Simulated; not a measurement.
# Au2La2Mg4, PBE: a self-consistent calculation at fixed positions

Program: an electronic-structure code (development build), plane waves with its own PAW datasets. The cell is disordered. It was generated, and needn't be a real material.

## Input

Lengths are in Å, energies in eV and positions fractional. Keys for the starting density, mixing and convergence are left out.

```yaml
crystal:
  lattice:
    - [5.184552, 0.326013, -0.056118]
    - [0.772388, 6.583749, -0.098082]
    - [0.089727, -0.039688, 6.218964]
  atoms:
    - { symbol: Au, position: [0.052207, 0.237968, 0.754309] }
    - { symbol: Au, position: [0.797332, 0.139196, 0.391937] }
    - { symbol: La, position: [0.509556, 0.465923, 0.709688] }
    - { symbol: La, position: [0.224225, 0.370934, 0.209279] }
    - { symbol: Mg, position: [0.785592, 0.729276, 0.376991] }
    - { symbol: Mg, position: [0.412779, 0.929198, 0.651059] }
    - { symbol: Mg, position: [0.96046, 0.708256, 0.809148] }
    - { symbol: Mg, position: [0.696949, 0.066492, 0.977527] }
kpoints:
  mp_grid: { grid: [4, 3, 3], shift: [0.0, 0.0, 0.0] }
magnetization:
  spin_polarized: false
scf:
  occupations: { method: fermi_dirac }
  lower_state_search: "off"
hamiltonian:
  pseudopotentials: { kind: paw }
  xc: pbe
basis:
  ecutwfc: 420
```

## Result

- Free energy: -46494.2587 eV per cell, -5811.7823 eV per atom (its zero depends on the PAW datasets)
- Energy extrapolated to zero smearing: -46494.1597 eV per cell
- Valence electrons: 100
- k-points at the start of the run: 19
- Spin: not polarised

Electrons near each atom are the smooth valence density's integral over a sphere (radii in Å: Au 1.40, La 1.40, Mg 1.40). The spheres may overlap, only waves up to 11 Å⁻¹ are summed, and the values aren't ionic charges.

| Atom | Electrons |
|---|---|
| Au 1 | 17.96 |
| Au 2 | 17.89 |
| La 3 | 8.37 |
| La 4 | 8.21 |
| Mg 5 | 8.97 |
| Mg 6 | 9.06 |
| Mg 7 | 9.01 |
| Mg 8 | 9.07 |

Long-wave Fourier components of the smooth valence density, as its integral over the cell times exp(-iG·r), in electrons:

| h k l | d, Å | Re | Im |
|---|---|---|---|
| 0 1 0 | 6.521 | 10.9 | -20.2 |
| 0 0 1 | 6.218 | -12.2 | 17.0 |
| 1 0 0 | 5.111 | 13.6 | 17.4 |
| 0 1 -1 | 4.547 | -4.30 | 0.41 |
| 0 1 1 | 4.455 | -3.49 | -1.65 |
| 1 1 0 | 4.426 | -4.82 | 5.13 |
| 1 0 1 | 3.962 | 14.9 | -3.02 |
| 1 0 -1 | 3.936 | -11.4 | -11.6 |
| 1 -1 0 | 3.713 | 0.45 | 21.4 |
| 1 1 -1 | 3.619 | -21.8 | 12.9 |
| 1 1 1 | 3.592 | 11.8 | 5.64 |
| 0 2 0 | 3.261 | -14.8 | -13.0 |
| 1 -1 1 | 3.212 | 3.84 | -2.42 |
| 1 -1 -1 | 3.165 | -5.13 | -0.92 |

This state isn't known to be the ground state.
